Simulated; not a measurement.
# Sn4Gd4Ni4, PBE: a self-consistent calculation at fixed positions

Program: an electronic-structure code (development build), plane waves with its own PAW datasets. The cell is a slab in vacuum. It was generated, and needn't be a real material.

## Input

Lengths are in Å, energies in eV and positions fractional. Keys for the starting density, mixing and convergence are left out.

```yaml
crystal:
  lattice:
    - [7.294435, 0.0, 0.0]
    - [-0.310493, -7.733182, 0.0]
    - [0.0, 0.0, 17.52921]
  atoms:
    - { symbol: Sn, position: [0.279709, 0.399932, 0.072084] }
    - { symbol: Sn, position: [0.183988, 0.914255, 0.213731] }
    - { symbol: Sn, position: [0.802212, 0.079131, 0.067843] }
    - { symbol: Sn, position: [0.675076, 0.586095, 0.199702] }
    - { symbol: Gd, position: [0.998486, 0.717155, 0.067497] }
    - { symbol: Gd, position: [0.500741, 0.197348, 0.190973] }
    - { symbol: Gd, position: [0.512519, 0.771157, 0.064439] }
    - { symbol: Gd, position: [0.9778, 0.28354, 0.197534] }
    - { symbol: Ni, position: [0.179724, 0.069144, 0.066786] }
    - { symbol: Ni, position: [0.29387, 0.568834, 0.196428] }
    - { symbol: Ni, position: [0.683354, 0.389564, 0.06943] }
    - { symbol: Ni, position: [0.805233, 0.886758, 0.198018] }
kpoints:
  mp_grid: { grid: [3, 3, 1], shift: [0.0, 0.0, 0.0] }
magnetization:
  spin_polarized: false
scf:
  occupations: { method: fermi_dirac }
  lower_state_search: "off"
hamiltonian:
  pseudopotentials: { kind: paw }
  xc: pbe
basis:
  ecutwfc: 420
```

## Result

- Free energy: -84755.4774 eV per cell, -7062.9565 eV per atom (its zero depends on the PAW datasets)
- Energy extrapolated to zero smearing: -84753.6378 eV per cell
- Valence electrons: 200
- k-points at the start of the run: 5
- Spin: not polarised

Electrons near each atom are the smooth valence density's integral over a sphere (radii in Å: Sn 1.40, Gd 1.40, Ni 1.38). The spheres may overlap, only waves up to 11 Å⁻¹ are summed, and the values aren't ionic charges.

| Atom | Electrons |
|---|---|
| Sn 1 | 12.33 |
| Sn 2 | 12.20 |
| Sn 3 | 12.36 |
| Sn 4 | 12.33 |
| Gd 5 | 15.81 |
| Gd 6 | 15.84 |
| Gd 7 | 15.82 |
| Gd 8 | 15.84 |
| Ni 9 | 17.33 |
| Ni 10 | 17.36 |
| Ni 11 | 17.36 |
| Ni 12 | 17.43 |

Long-wave Fourier components of the smooth valence density, as its integral over the cell times exp(-iG·r), in electrons:

| h k l | d, Å | Re | Im |
|---|---|---|---|
| 0 0 1 | 17.529 | 121 | -134 |
| 0 0 2 | 8.765 | -13.1 | -127 |
| 0 1 0 | 7.733 | 1.43 | 0.43 |
| 1 0 0 | 7.289 | 2.49 | 2.75 |
| 0 1 1 | 7.075 | 1.62 | -1.10 |
| 0 1 -1 | 7.075 | 0.53 | -1.27 |
| 1 0 1 | 6.730 | 2.59 | 0.73 |
| 1 0 -1 | 6.730 | -0.75 | 4.06 |
| 0 0 3 | 5.843 | -46.6 | -34.6 |
| 0 1 2 | 5.799 | -0.73 | -0.93 |
| 0 1 -2 | 5.799 | 4.55 | -3.03 |
| 1 0 2 | 5.604 | 2.63 | 0.25 |
| 1 0 -2 | 5.604 | -3.44 | 0.63 |
| 1 -1 0 | 5.413 | 21.4 | -0.17 |

This state isn't known to be the ground state.
